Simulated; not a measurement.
# Cd2Ge2Li4S8, a composed functional: a self-consistent calculation at fixed positions

Program: an electronic-structure code (development build), plane waves with its own PAW datasets. The cell matches entry 4302973 of the Crystallography Open Database, at 1.012 times its volume per atom.

## Input

Lengths are in Å, energies in eV and positions fractional. Keys for the starting density, mixing and convergence are left out.

```yaml
crystal:
  lattice:
    - [7.767129, 0.0, 0.0]
    - [0.0, 6.876119, 0.0]
    - [0.0, 0.0, 6.39327]
  atoms:
    - { symbol: Cd, position: [0.0, 0.85255, 0.37172] }
    - { symbol: Cd, position: [0.5, 0.14745, 0.87172] }
    - { symbol: Ge, position: [0.5, 0.82613, 0.37507] }
    - { symbol: Ge, position: [0.0, 0.17387, 0.87507] }
    - { symbol: Li, position: [0.7546, 0.6689, 0.877] }
    - { symbol: Li, position: [0.7454, 0.3311, 0.377] }
    - { symbol: Li, position: [0.2454, 0.6689, 0.877] }
    - { symbol: Li, position: [0.2546, 0.3311, 0.377] }
    - { symbol: S, position: [0.0, 0.86589, 0.77174] }
    - { symbol: S, position: [0.5, 0.13411, 0.27174] }
    - { symbol: S, position: [0.72929, 0.66872, 0.25376] }
    - { symbol: S, position: [0.77071, 0.33128, 0.75376] }
    - { symbol: S, position: [0.27071, 0.66872, 0.25376] }
    - { symbol: S, position: [0.22929, 0.33128, 0.75376] }
    - { symbol: S, position: [0.5, 0.80719, 0.72108] }
    - { symbol: S, position: [0.0, 0.19281, 0.22108] }
kpoints:
  mp_grid: { grid: [3, 3, 3], shift: [0.0, 0.0, 0.5] }
magnetization:
  spin_polarized: false
scf:
  occupations: { method: fermi_dirac, width: 0.0191 }
  lower_state_search: "off"
hamiltonian:
  pseudopotentials: { kind: paw }
  xc: { exchange: { b88: 0.5, rpw86: 0.5 }, correlation: lyp }
basis:
  ecutwfc: 420
```

## Result

- Free energy: -33333.5417 eV per cell, -2083.3464 eV per atom (its zero depends on the PAW datasets)
- Energy extrapolated to zero smearing: -33333.5417 eV per cell
- Valence electrons: 128
- k-points at the start of the run: 8
- Spin: not polarised

Electrons near each atom are the smooth valence density's integral over a sphere (radii in Å: Cd 1.40, Ge 1.40, Li 1.40, S 1.32). The spheres may overlap, only waves up to 11 Å⁻¹ are summed, and the values aren't ionic charges.

| Atom | Electrons |
|---|---|
| Cd 1 | 18.73 |
| Cd 2 | 18.73 |
| Ge 3 | 13.37 |
| Ge 4 | 13.37 |
| Li 5 | 2.87 |
| Li 6 | 2.87 |
| Li 7 | 2.87 |
| Li 8 | 2.87 |
| S 9 | 5.43 |
| S 10 | 5.43 |
| S 11 | 5.42 |
| S 12 | 5.42 |
| S 13 | 5.42 |
| S 14 | 5.42 |
| S 15 | 5.44 |
| S 16 | 5.44 |

Long-wave Fourier components of the smooth valence density, as its integral over the cell times exp(-iG·r), in electrons:

| h k l | d, Å | Re | Im |
|---|---|---|---|
| 0 1 0 | 6.876 | 29.0 | 0.00 |
| 1 1 0 | 5.149 | 0.00 | 2.60 |
| 1 -1 0 | 5.149 | 0.00 | -2.60 |
| 1 0 1 | 4.936 | -3.67 | -5.17 |
| 1 0 -1 | 4.936 | -3.67 | 5.17 |
| 0 1 1 | 4.682 | 28.7 | -28.1 |
| 0 1 -1 | 4.682 | -28.7 | -28.1 |
| 1 1 1 | 4.010 | -4.77 | -5.14 |
| 1 1 -1 | 4.010 | -4.77 | 5.14 |
| 1 -1 1 | 4.010 | -4.77 | -5.14 |
| 1 -1 -1 | 4.010 | -4.77 | 5.14 |
| 2 0 0 | 3.884 | 44.2 | 0.00 |
| 0 2 0 | 3.438 | -36.7 | 0.00 |
| 2 1 0 | 3.381 | 43.2 | 0.00 |

This state isn't known to be the ground state.
